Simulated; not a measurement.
# Ag4As2K2O8, PBE: a self-consistent calculation at fixed positions

Program: an electronic-structure code (development build), plane waves with its own PAW datasets. The cell is strained, with displaced atoms. It was generated, and needn't be a real material.

## Input

Lengths are in Å, energies in eV and positions fractional. Keys for the starting density, mixing and convergence are left out.

```yaml
crystal:
  lattice:
    - [0.307444, 6.082091, 7.185732]
    - [2.968525, -2.928501, 3.627192]
    - [2.81484, 3.005381, -3.434991]
  atoms:
    - { symbol: Ag, position: [0.109376, 0.637206, 0.385704] }
    - { symbol: Ag, position: [0.624964, 0.121201, 0.8674] }
    - { symbol: Ag, position: [0.37152, 0.877339, 0.127061] }
    - { symbol: Ag, position: [0.874007, 0.375462, 0.623235] }
    - { symbol: As, position: [8.4e-05, 0.996631, 0.989488] }
    - { symbol: As, position: [0.499161, 0.497577, 0.483067] }
    - { symbol: K, position: [0.248721, 0.253041, 0.758276] }
    - { symbol: K, position: [0.746065, 0.74977, 0.243961] }
    - { symbol: O, position: [0.016324, 0.700814, 0.989335] }
    - { symbol: O, position: [0.517133, 0.176441, 0.492699] }
    - { symbol: O, position: [0.148249, 0.159566, 0.179691] }
    - { symbol: O, position: [0.649013, 0.652898, 0.688302] }
    - { symbol: O, position: [0.351665, 0.683114, 0.652043] }
    - { symbol: O, position: [0.854258, 0.170017, 0.145808] }
    - { symbol: O, position: [0.483792, 0.488921, 0.185839] }
    - { symbol: O, position: [0.981475, 0.991763, 0.683678] }
kpoints:
  mp_grid: { grid: [2, 4, 4], shift: [0.0, 0.5, 0.5] }
magnetization:
  spin_polarized: false
scf:
  occupations: { method: fermi_dirac }
  lower_state_search: "off"
hamiltonian:
  pseudopotentials: { kind: paw }
  xc: pbe
basis:
  ecutwfc: 420
```

## Result

- Free energy: -47684.1314 eV per cell, -2980.2582 eV per atom (its zero depends on the PAW datasets)
- Energy extrapolated to zero smearing: -47684.1293 eV per cell
- Valence electrons: 172
- k-points at the start of the run: 16
- Spin: not polarised

Electrons near each atom are the smooth valence density's integral over a sphere (radii in Å: Ag 1.40, As 1.40, K 1.40, O 0.95). The spheres may overlap, only waves up to 11 Å⁻¹ are summed, and the values aren't ionic charges.

| Atom | Electrons |
|---|---|
| Ag 1 | 17.97 |
| Ag 2 | 17.95 |
| Ag 3 | 17.93 |
| Ag 4 | 17.92 |
| As 5 | 17.52 |
| As 6 | 16.91 |
| K 7 | 7.85 |
| K 8 | 7.85 |
| O 9 | 5.83 |
| O 10 | 5.67 |
| O 11 | 5.68 |
| O 12 | 5.66 |
| O 13 | 5.77 |
| O 14 | 5.84 |
| O 15 | 5.90 |
| O 16 | 5.85 |

Long-wave Fourier components of the smooth valence density, as its integral over the cell times exp(-iG·r), in electrons:

| h k l | d, Å | Re | Im |
|---|---|---|---|
| 1 0 0 | 9.266 | 1.34 | 1.10 |
| 0 1 0 | 4.924 | 2.16 | 1.34 |
| 0 0 1 | 4.824 | -0.53 | 0.89 |
| 2 0 0 | 4.633 | 27.8 | 0.10 |
| 1 1 0 | 4.632 | 24.7 | 0.39 |
| 0 1 -1 | 4.545 | 24.3 | -1.49 |
| 1 1 -1 | 4.381 | 1.63 | -0.45 |
| 1 0 -1 | 4.346 | 23.7 | -1.75 |
| 1 0 1 | 4.215 | -14.2 | -0.09 |
| 1 -1 0 | 4.111 | -13.1 | -1.82 |
| 1 -1 1 | 3.835 | 0.96 | -0.20 |
| 2 1 0 | 3.645 | -0.44 | 1.18 |
| 2 1 -1 | 3.556 | -27.5 | -3.77 |
| 2 0 -1 | 3.405 | -4.07 | 2.50 |

This state isn't known to be the ground state.
